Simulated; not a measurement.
# Hg6S4Cl4, r2SCAN: a self-consistent calculation at fixed positions

Program: an electronic-structure code (development build), plane waves with its own PAW datasets. The cell is a slab in vacuum. It was generated, and needn't be a real material.

## Input

Lengths are in Å, energies in eV and positions fractional. Keys for the starting density, mixing and convergence are left out.

```yaml
crystal:
  lattice:
    - [7.835512, 0.0, 0.0]
    - [-2.639899, 7.329801, 0.0]
    - [0.0, 0.0, 22.07021102]
  atoms:
    - { symbol: Hg, position: [0.855985, 0.821257, 0.61486549] }
    - { symbol: Hg, position: [0.080136, 0.617855, 0.43838444] }
    - { symbol: Hg, position: [0.258812, 0.024069, 0.51731928] }
    - { symbol: Hg, position: [0.874847, 0.134523, 0.38513451] }
    - { symbol: Hg, position: [0.93352, 0.264789, 0.54393798] }
    - { symbol: Hg, position: [0.431017, 0.635457, 0.51748826] }
    - { symbol: S, position: [0.123755, 0.121508, 0.60903429] }
    - { symbol: S, position: [0.807085, 0.329134, 0.47587944] }
    - { symbol: S, position: [0.568458, 0.549479, 0.6118025] }
    - { symbol: S, position: [0.373834, 0.85055, 0.43823924] }
    - { symbol: Cl, position: [0.834431, 0.852347, 0.46364439] }
    - { symbol: Cl, position: [0.300613, 0.312716, 0.45023709] }
    - { symbol: Cl, position: [0.592532, 0.042042, 0.60283196] }
    - { symbol: Cl, position: [0.065686, 0.582621, 0.60218294] }
kpoints:
  mp_grid: { grid: [3, 3, 1], shift: [0.5, 0.5, 0.0] }
magnetization:
  spin_polarized: false
scf:
  occupations: { method: fermi_dirac, width: 0.1432 }
  lower_state_search: "off"
hamiltonian:
  pseudopotentials: { kind: paw }
  xc: r2scan
efield:
  axis: 3
  dipole_correction: true
basis:
  ecutwfc: 500
```

## Result

- Free energy: -90925.4709 eV per cell, -6494.6765 eV per atom (its zero depends on the PAW datasets)
- Energy extrapolated to zero smearing: -90925.2878 eV per cell
- Valence electrons: 172
- k-points at the start of the run: 5
- Spin: not polarised

Electrons near each atom are the smooth valence density's integral over a sphere (radii in Å: Hg 1.40, S 1.32, Cl 1.28). The spheres may overlap, only waves up to 11 Å⁻¹ are summed, and the values aren't ionic charges.

| Atom | Electrons |
|---|---|
| Hg 1 | 18.45 |
| Hg 2 | 18.49 |
| Hg 3 | 18.48 |
| Hg 4 | 18.42 |
| Hg 5 | 18.98 |
| Hg 6 | 18.45 |
| S 7 | 5.17 |
| S 8 | 5.82 |
| S 9 | 5.04 |
| S 10 | 5.23 |
| Cl 11 | 6.15 |
| Cl 12 | 6.19 |
| Cl 13 | 6.10 |
| Cl 14 | 6.15 |

Long-wave Fourier components of the smooth valence density, as its integral over the cell times exp(-iG·r), in electrons:

| h k l | d, Å | Re | Im |
|---|---|---|---|
| 0 0 1 | 22.070 | -151 | 11.4 |
| 0 0 2 | 11.035 | 98.9 | -16.5 |
| 1 0 0 | 7.372 | 37.8 | 0.01 |
| 0 0 3 | 7.357 | -39.4 | 13.1 |
| 0 1 0 | 7.330 | 12.2 | 6.14 |
| 1 0 1 | 6.992 | -34.7 | 1.73 |
| 1 0 -1 | 6.992 | -26.1 | 9.58 |
| 0 1 1 | 6.956 | -19.0 | -4.08 |
| 0 1 -1 | 6.956 | 2.55 | -6.33 |
| 1 -1 0 | 6.393 | -2.63 | 26.3 |
| 1 -1 1 | 6.140 | 13.5 | -6.85 |
| 1 -1 -1 | 6.140 | -3.57 | -37.5 |
| 1 0 2 | 6.130 | 18.9 | -12.6 |
| 1 0 -2 | 6.130 | 4.46 | -25.5 |

This state isn't known to be the ground state.
